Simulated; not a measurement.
# Ni15W4, a composed functional: a self-consistent calculation at fixed positions

Program: an electronic-structure code (development build), plane waves with its own PAW datasets. The cell is a crystal's, with a point defect. It was generated, and needn't be a real material.

## Input

Lengths are in Å, energies in eV and positions fractional. Keys for the starting density, mixing and convergence are left out.

```yaml
crystal:
  lattice:
    - [2.866129, 2.945248, 5.34289]
    - [5.642605, -5.623572, 3.46663]
    - [2.8687, 2.857898, -1.735388]
  atoms:
    - { symbol: Ni, position: [0.19605, 0.393713, 0.395735] }
    - { symbol: Ni, position: [0.709064, 0.393345, 0.905983] }
    - { symbol: Ni, position: [0.708758, 0.896417, 0.888761] }
    - { symbol: Ni, position: [0.092713, 0.192827, 0.701771] }
    - { symbol: Ni, position: [0.103272, 0.696456, 0.691469] }
    - { symbol: Ni, position: [0.5981, 0.210912, 0.193244] }
    - { symbol: Ni, position: [0.594993, 0.701733, 0.197817] }
    - { symbol: Ni, position: [0.292773, 0.09692, 0.098735] }
    - { symbol: Ni, position: [0.305311, 0.601097, 0.095926] }
    - { symbol: Ni, position: [0.786493, 0.100404, 0.6062] }
    - { symbol: Ni, position: [0.815936, 0.5927, 0.590218] }
    - { symbol: Ni, position: [0.396254, 0.313599, 0.804417] }
    - { symbol: Ni, position: [0.399496, 0.796517, 0.788965] }
    - { symbol: Ni, position: [0.896617, 0.295364, 0.299028] }
    - { symbol: Ni, position: [0.902983, 0.803293, 0.315286] }
    - { symbol: W, position: [0.005461, 0.009951, 0.987659] }
    - { symbol: W, position: [0.999092, 0.508616, 0.027704] }
    - { symbol: W, position: [0.510728, 0.003068, 0.462259] }
    - { symbol: W, position: [0.494052, 0.501601, 0.503649] }
kpoints:
  mp_grid: { grid: [3, 3, 4], shift: [0.0, 0.5, 0.5] }
magnetization:
  spin_polarized: false
scf:
  occupations: { method: fermi_dirac }
  lower_state_search: "off"
hamiltonian:
  pseudopotentials: { kind: paw }
  xc:
    exchange: { pbe: { weight: 1.0, kappa: 0.93, mu: 0.1992 } }
    correlation: { pbe: { weight: 1.0, beta: 0.0714 } }
basis:
  ecutwfc: 420
```

## Result

- Free energy: -128897.7624 eV per cell, -6784.0928 eV per atom (its zero depends on the PAW datasets)
- Energy extrapolated to zero smearing: -128897.4701 eV per cell
- Valence electrons: 326
- k-points at the start of the run: 18
- Spin: not polarised

Electrons near each atom are the smooth valence density's integral over a sphere (radii in Å: Ni 1.38, W 1.40). The spheres may overlap, only waves up to 11 Å⁻¹ are summed, and the values aren't ionic charges.

| Atom | Electrons |
|---|---|
| Ni 1 | 18.14 |
| Ni 2 | 18.14 |
| Ni 3 | 18.12 |
| Ni 4 | 18.11 |
| Ni 5 | 18.05 |
| Ni 6 | 18.22 |
| Ni 7 | 18.02 |
| Ni 8 | 18.06 |
| Ni 9 | 18.11 |
| Ni 10 | 18.14 |
| Ni 11 | 18.17 |
| Ni 12 | 18.15 |
| Ni 13 | 17.95 |
| Ni 14 | 18.23 |
| Ni 15 | 18.06 |
| W 16 | 12.59 |
| W 17 | 12.71 |
| W 18 | 12.60 |
| W 19 | 12.74 |

Long-wave Fourier components of the smooth valence density, as the integral over the cell of the density times exp(-iG·r), in electrons:

| h k l | d, Å | Re | Im |
|---|---|---|---|
| 0 1 0 | 7.997 | -15.0 | -11.2 |
| 1 0 0 | 6.083 | -2.51 | 15.7 |
| 1 1 0 | 6.007 | -8.74 | 10.4 |
| 1 -1 0 | 4.167 | 3.15 | 16.4 |
| 0 0 1 | 4.131 | 10.8 | 6.84 |
| 0 1 -1 | 4.115 | 15.6 | -5.14 |
| 1 2 0 | 4.093 | -15.6 | -5.86 |
| 1 0 1 | 4.064 | -12.6 | -7.98 |
| 0 2 0 | 3.999 | -28.0 | -14.1 |
| 1 -1 1 | 3.629 | 3.66 | -10.9 |
| 1 1 1 | 3.617 | 14.6 | 0.76 |
| 0 1 1 | 3.345 | 1.85 | 10.6 |
| 0 2 -1 | 3.319 | 10.0 | 6.52 |
| 2 1 0 | 3.264 | -2.91 | 9.18 |

This state isn't known to be the ground state. Spin polarisation was switched off, and a magnetic state may lie much lower.
